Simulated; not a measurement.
# AgBi2Ti, r2SCAN +U with spin-orbit coupling: a self-consistent calculation at fixed positions

Program: an electronic-structure code (development build), plane waves with its own PAW datasets. The cell is a known structure type with other elements put in, then strained and with its atoms displaced. It was generated, and needn't be a real material.

## Input

Lengths are in Å, energies in eV and positions fractional. Keys for the starting density, mixing and convergence are left out.

```yaml
crystal:
  lattice:
    - [4.434432, 0.008867, -0.008651]
    - [0.008867, 4.409545, -0.022445]
    - [-0.008463, -0.021959, 4.345283]
  atoms:
    - { symbol: Ag, position: [0.988575, 0.963832, 0.076501] }
    - { symbol: Bi, position: [0.019209, 0.470902, 0.511812] }
    - { symbol: Bi, position: [0.55322, 0.005697, 0.546799] }
    - { symbol: Ti, position: [0.489, 0.524698, 0.955643], spin: 1, spin_axis: [-0.00195, -0.00505, 0.99999] }
kpoints:
  mp_grid: { grid: [4, 4, 4], shift: [0.5, 0.5, 0.0] }
magnetization:
  noncollinear: true
  spin_orbit: true
scf:
  occupations: { method: gaussian, width: 0.0134 }
hamiltonian:
  pseudopotentials: { kind: paw_fr }
  xc: r2scan
  hubbard:
    projectors: all-electron-ortho-atomic
    sites: [{ species: Ti, l: d, u: 6.76, j: 0.7 }]
basis:
  ecutwfc: 500
```

## Result

- Free energy: -34850.1019 eV per cell, -8712.5255 eV per atom (its zero depends on the PAW datasets)
- Energy extrapolated to zero smearing: -34850.1019 eV per cell
- Valence electrons: 61
- k-points at the start of the run: 64
- Spin: spinor wavefunctions
- Total spin moment of the cell: about (0.0, 0.0, 1.9) μB

Electrons near each atom are the smooth valence density's integral over a sphere (radii in Å: Ag 1.40, Bi 1.40, Ti 1.40). The spheres may overlap, only waves up to 11 Å⁻¹ are summed, and the values aren't ionic charges. The spin moments are the program's own, under a smooth weight round each atom that overlaps its neighbours', so an atom can show some of a neighbour's spin and they needn't add up to the total.

| Atom | Electrons | Spin moment (x, y, z), μB |
|---|---|---|
| Ag 1 | 18.18 | 0.00, 0.00, 0.01 |
| Bi 2 | 13.16 | 0.00, 0.00, 0.01 |
| Bi 3 | 13.19 | 0.00, 0.00, 0.01 |
| Ti 4 | 10.67 | 0.00, -0.01, 1.48 |

Eigenvalues of the Hubbard occupation matrices (spin and orbital together):

- Ti 4 3d: 0.03 0.04 0.09 0.09 0.10 0.11 0.11 0.13 0.97 0.98

Long-wave Fourier components of the smooth valence density, as its integral over the cell times exp(-iG·r), in electrons:

| h k l | d, Å | Re | Im |
|---|---|---|---|
| 1 0 0 | 4.434 | 6.86 | 2.72 |
| 0 1 0 | 4.409 | 6.23 | 2.58 |
| 0 0 1 | 4.345 | 1.33 | -0.66 |
| 1 1 0 | 3.133 | 3.81 | 5.72 |
| 1 -1 0 | 3.120 | 4.26 | 4.61 |
| 0 1 -1 | 3.111 | 3.15 | 11.7 |
| 1 0 -1 | 3.110 | 3.81 | 8.48 |
| 1 0 1 | 3.098 | 3.55 | -11.0 |
| 0 1 1 | 3.079 | 5.57 | -0.67 |
| 1 1 -1 | 2.553 | 26.7 | 5.90 |
| 1 -1 1 | 2.540 | 25.8 | -9.45 |
| 1 1 1 | 2.529 | 28.4 | -4.77 |
| 1 -1 -1 | 2.529 | 29.4 | 1.68 |
| 2 0 0 | 2.217 | 24.1 | -2.36 |

This state isn't known to be the ground state.
